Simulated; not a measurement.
# Rb2KF6V, PBE: a self-consistent calculation at fixed positions

Program: an electronic-structure code (development build), plane waves with its own PAW datasets. The cell is a slab in vacuum. It was generated, and needn't be a real material.

## Input

Lengths are in Å, energies in eV and positions fractional. Keys for the starting density, mixing and convergence are left out.

```yaml
crystal:
  lattice:
    - [6.286891, 0.0, 0.0]
    - [3.113539, 5.465087, 0.0]
    - [0.0, 0.0, 13.680515]
  atoms:
    - { symbol: Rb, position: [0.47286, 0.481019, 0.229809], spin: 0.0 }
    - { symbol: Rb, position: [0.795586, 0.763133, 0.042999], spin: 0.0 }
    - { symbol: K, position: [0.811949, 0.761462, 0.32528], spin: 0.0 }
    - { symbol: F, position: [0.956551, 0.436332, 0.211943], spin: 0.0 }
    - { symbol: F, position: [0.404208, 0.975461, 0.205661], spin: 0.0 }
    - { symbol: F, position: [0.271603, 0.811529, 0.07793], spin: 0.0 }
    - { symbol: F, position: [0.854487, 0.226753, 0.066667], spin: 0.0 }
    - { symbol: F, position: [0.232768, 0.324315, 0.049715], spin: 0.0 }
    - { symbol: F, position: [0.963126, 0.002448, 0.240692], spin: 0.0 }
    - { symbol: V, position: [0.134597, 0.126209, 0.137075], spin: 2.0 }
kpoints:
  mp_grid: { grid: [4, 4, 1], shift: [0.5, 0.5, 0.0] }
magnetization:
  spin_polarized: true
scf:
  occupations: { method: cold, width: 0.0579 }
hamiltonian:
  pseudopotentials: { kind: paw }
  xc: pbe
basis:
  ecutwfc: 420
```

## Result

- Free energy: -15844.7233 eV per cell, -1584.4723 eV per atom (its zero depends on the PAW datasets)
- Energy extrapolated to zero smearing: -15844.7224 eV per cell
- Valence electrons: 82
- k-points at the start of the run: 8
- Spin: collinear
- Total spin moment of the cell: about 1.7 μB

Electrons near each atom are the smooth valence density's integral over a sphere (radii in Å: Rb 1.40, K 1.40, F 0.96, V 1.40). The spheres may overlap, only waves up to 11 Å⁻¹ are summed, and the values aren't ionic charges. The spin moments are the program's own, from other spheres that don't overlap.

| Atom | Electrons | Spin moment, μB |
|---|---|---|
| Rb 1 | 7.44 | 0.00 |
| Rb 2 | 7.44 | 0.00 |
| K 3 | 7.87 | 0.00 |
| F 4 | 6.72 | 0.01 |
| F 5 | 6.78 | 0.01 |
| F 6 | 6.71 | 0.02 |
| F 7 | 6.72 | 0.00 |
| F 8 | 6.67 | 0.01 |
| F 9 | 6.68 | 0.00 |
| V 10 | 13.34 | 1.22 |

Long-wave Fourier components of the smooth valence density, as its integral over the cell times exp(-iG·r), in electrons:

| h k l | d, Å | Re | Im |
|---|---|---|---|
| 0 0 1 | 13.681 | 36.9 | -56.6 |
| 0 0 2 | 6.840 | -11.8 | -33.1 |
| 0 1 0 | 5.465 | 9.55 | -2.79 |
| 1 0 0 | 5.463 | 16.5 | -4.62 |
| 1 1 0 | 5.437 | -5.02 | -14.7 |
| 0 1 1 | 5.075 | 3.46 | -15.9 |
| 0 1 -1 | 5.075 | 6.92 | -1.02 |
| 1 0 1 | 5.073 | 5.29 | -20.7 |
| 1 0 -1 | 5.073 | 11.1 | 0.68 |
| 1 1 1 | 5.052 | -12.2 | -9.93 |
| 1 1 -1 | 5.052 | 11.4 | -13.0 |
| 0 0 3 | 4.560 | -3.56 | -5.19 |
| 0 1 2 | 4.270 | -15.1 | -8.67 |
| 0 1 -2 | 4.270 | 10.9 | 6.44 |

This state isn't known to be the ground state.
